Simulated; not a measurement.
# Ca2C2O6, PBEsol: a self-consistent calculation at fixed positions

Program: an electronic-structure code (development build), plane waves with its own PAW datasets. The cell matches entry 9016464 of the Crystallography Open Database, at 1.047 times its volume per atom.

## Input

Lengths are in Å, energies in eV and positions fractional. Keys for the starting density, mixing and convergence are left out.

```yaml
crystal:
  lattice:
    - [2.52683712, 1.4588696, 5.85319546]
    - [-2.52683712, 1.4588696, 5.85319546]
    - [0.0, -2.91773921, 5.85319546]
  atoms:
    - { symbol: Ca, position: [0.0, 0.0, 0.0] }
    - { symbol: Ca, position: [0.5, 0.5, 0.5] }
    - { symbol: C, position: [0.25, 0.25, 0.25] }
    - { symbol: C, position: [0.75, 0.75, 0.75] }
    - { symbol: O, position: [0.5029, 0.9971, 0.25] }
    - { symbol: O, position: [0.25, 0.5029, 0.9971] }
    - { symbol: O, position: [0.9971, 0.25, 0.5029] }
    - { symbol: O, position: [0.4971, 0.0029, 0.75] }
    - { symbol: O, position: [0.75, 0.4971, 0.0029] }
    - { symbol: O, position: [0.0029, 0.75, 0.4971] }
kpoints:
  mp_grid: { grid: [4, 4, 4], shift: [0.5, 0.5, 0.5] }
magnetization:
  spin_polarized: false
scf:
  occupations: { method: fermi_dirac }
  lower_state_search: "off"
hamiltonian:
  pseudopotentials: { kind: paw }
  xc: pbesol
basis:
  ecutwfc: 420
```

## Result

- Free energy: -7453.8460 eV per cell, -745.3846 eV per atom (its zero depends on the PAW datasets)
- Energy extrapolated to zero smearing: -7453.8460 eV per cell
- Valence electrons: 64
- k-points at the start of the run: 10
- Spin: not polarised

Electrons near each atom are the smooth valence density's integral over a sphere (radii in Å: Ca 1.40, C 1.06, O 0.95). The spheres may overlap, only waves up to 11 Å⁻¹ are summed, and the values aren't ionic charges.

| Atom | Electrons |
|---|---|
| Ca 1 | 8.45 |
| Ca 2 | 8.45 |
| C 3 | 6.07 |
| C 4 | 6.07 |
| O 5 | 5.97 |
| O 6 | 5.97 |
| O 7 | 5.97 |
| O 8 | 5.97 |
| O 9 | 5.97 |
| O 10 | 5.97 |

Long-wave Fourier components of the smooth valence density, as its integral over the cell times exp(-iG·r), in electrons:

| h k l | d, Å | Re | Im |
|---|---|---|---|
| 1 1 0 | 3.917 | -1.38 | 0.00 |
| 0 1 1 | 3.917 | -1.38 | 0.00 |
| 1 0 1 | 3.917 | -1.38 | 0.00 |
| 1 1 2 | 3.099 | 24.4 | 0.00 |
| 1 2 1 | 3.099 | 24.4 | 0.00 |
| 2 1 1 | 3.099 | 24.4 | 0.00 |
| 2 2 2 | 2.927 | -19.6 | 0.00 |
| 0 1 -1 | 2.527 | 4.55 | 0.00 |
| 1 0 -1 | 2.527 | 4.55 | 0.00 |
| 1 -1 0 | 2.527 | 4.55 | 0.00 |
| 0 1 2 | 2.320 | -14.8 | 0.00 |
| 1 0 2 | 2.320 | 14.8 | 0.00 |
| 0 2 1 | 2.320 | 14.8 | 0.00 |
| 1 2 0 | 2.320 | -14.8 | 0.00 |

This state isn't known to be the ground state.
